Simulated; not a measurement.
# Li4Zn2Sn2Se8, PBE: a self-consistent calculation at fixed positions

Program: an electronic-structure code (development build), plane waves with its own PAW datasets. The cell matches entry 7035178 of the Crystallography Open Database, at 1.047 times its volume per atom.

## Input

Lengths are in Å, energies in eV and positions fractional. Keys for the starting density, mixing and convergence are left out.

```yaml
crystal:
  lattice:
    - [6.787002, 0.0, 0.0]
    - [0.0, 7.137784, 0.0]
    - [-0.007371, 0.0, 8.450654]
  atoms:
    - { symbol: Li, position: [0.375, 0.159, 0.358] }
    - { symbol: Li, position: [0.875, 0.841, 0.858] }
    - { symbol: Li, position: [0.371, 0.6693, 0.092] }
    - { symbol: Li, position: [0.871, 0.3307, 0.592] }
    - { symbol: Zn, position: [0.36664, 0.67509, 0.61002] }
    - { symbol: Zn, position: [0.86664, 0.32491, 0.11002] }
    - { symbol: Sn, position: [0.86643, 0.82667, 0.35889] }
    - { symbol: Sn, position: [0.36643, 0.17333, 0.85889] }
    - { symbol: Se, position: [0.48956, 0.8181, 0.36109] }
    - { symbol: Se, position: [0.98956, 0.1819, 0.86109] }
    - { symbol: Se, position: [0.48933, 0.343, 0.61073] }
    - { symbol: Se, position: [0.98933, 0.657, 0.11073] }
    - { symbol: Se, position: [0.48955, 0.83501, 0.8544] }
    - { symbol: Se, position: [0.98955, 0.16499, 0.3544] }
    - { symbol: Se, position: [0.997, 0.67102, 0.60871] }
    - { symbol: Se, position: [0.497, 0.32898, 0.10871] }
kpoints:
  mp_grid: { grid: [3, 3, 2], shift: [0.0, 0.5, 0.0] }
magnetization:
  spin_polarized: false
scf:
  occupations: { method: fermi_dirac }
  lower_state_search: "off"
hamiltonian:
  pseudopotentials: { kind: paw }
  xc: pbe
basis:
  ecutwfc: 420
```

## Result

- Free energy: -63270.9190 eV per cell, -3954.4324 eV per atom (its zero depends on the PAW datasets)
- Energy extrapolated to zero smearing: -63270.9189 eV per cell
- Valence electrons: 192
- k-points at the start of the run: 8
- Spin: not polarised

Electrons near each atom are the smooth valence density's integral over a sphere (radii in Å: Li 1.40, Zn 1.40, Sn 1.40, Se 1.40). The spheres may overlap, only waves up to 11 Å⁻¹ are summed, and the values aren't ionic charges.

| Atom | Electrons |
|---|---|
| Li 1 | 2.74 |
| Li 2 | 2.74 |
| Li 3 | 2.78 |
| Li 4 | 2.78 |
| Zn 5 | 11.26 |
| Zn 6 | 11.26 |
| Sn 7 | 12.31 |
| Sn 8 | 12.31 |
| Se 9 | 15.09 |
| Se 10 | 15.09 |
| Se 11 | 15.07 |
| Se 12 | 15.07 |
| Se 13 | 15.09 |
| Se 14 | 15.09 |
| Se 15 | 15.09 |
| Se 16 | 15.09 |

Long-wave Fourier components of the smooth valence density, as the integral over the cell of the density times exp(-iG·r), in electrons:

| h k l | d, Å | Re | Im |
|---|---|---|---|
| 0 1 0 | 7.138 | -1.37 | 0.00 |
| 0 1 1 | 5.453 | 2.71 | -23.9 |
| 0 1 -1 | 5.453 | -2.71 | -23.9 |
| 1 0 -1 | 5.294 | -18.0 | 18.7 |
| 1 0 1 | 5.289 | 20.4 | -15.4 |
| 1 1 0 | 4.918 | 0.47 | -0.82 |
| 1 -1 0 | 4.918 | -0.47 | 0.82 |
| 1 1 -1 | 4.252 | -9.25 | -6.43 |
| 1 -1 -1 | 4.252 | -9.25 | -6.43 |
| 1 1 1 | 4.250 | -8.22 | -9.31 |
| 1 -1 1 | 4.250 | -8.22 | -9.31 |
| 0 0 2 | 4.225 | -0.83 | 0.58 |
| 0 1 2 | 3.636 | -14.2 | 67.2 |
| 0 1 -2 | 3.636 | -14.2 | -67.2 |

This state isn't known to be the ground state.
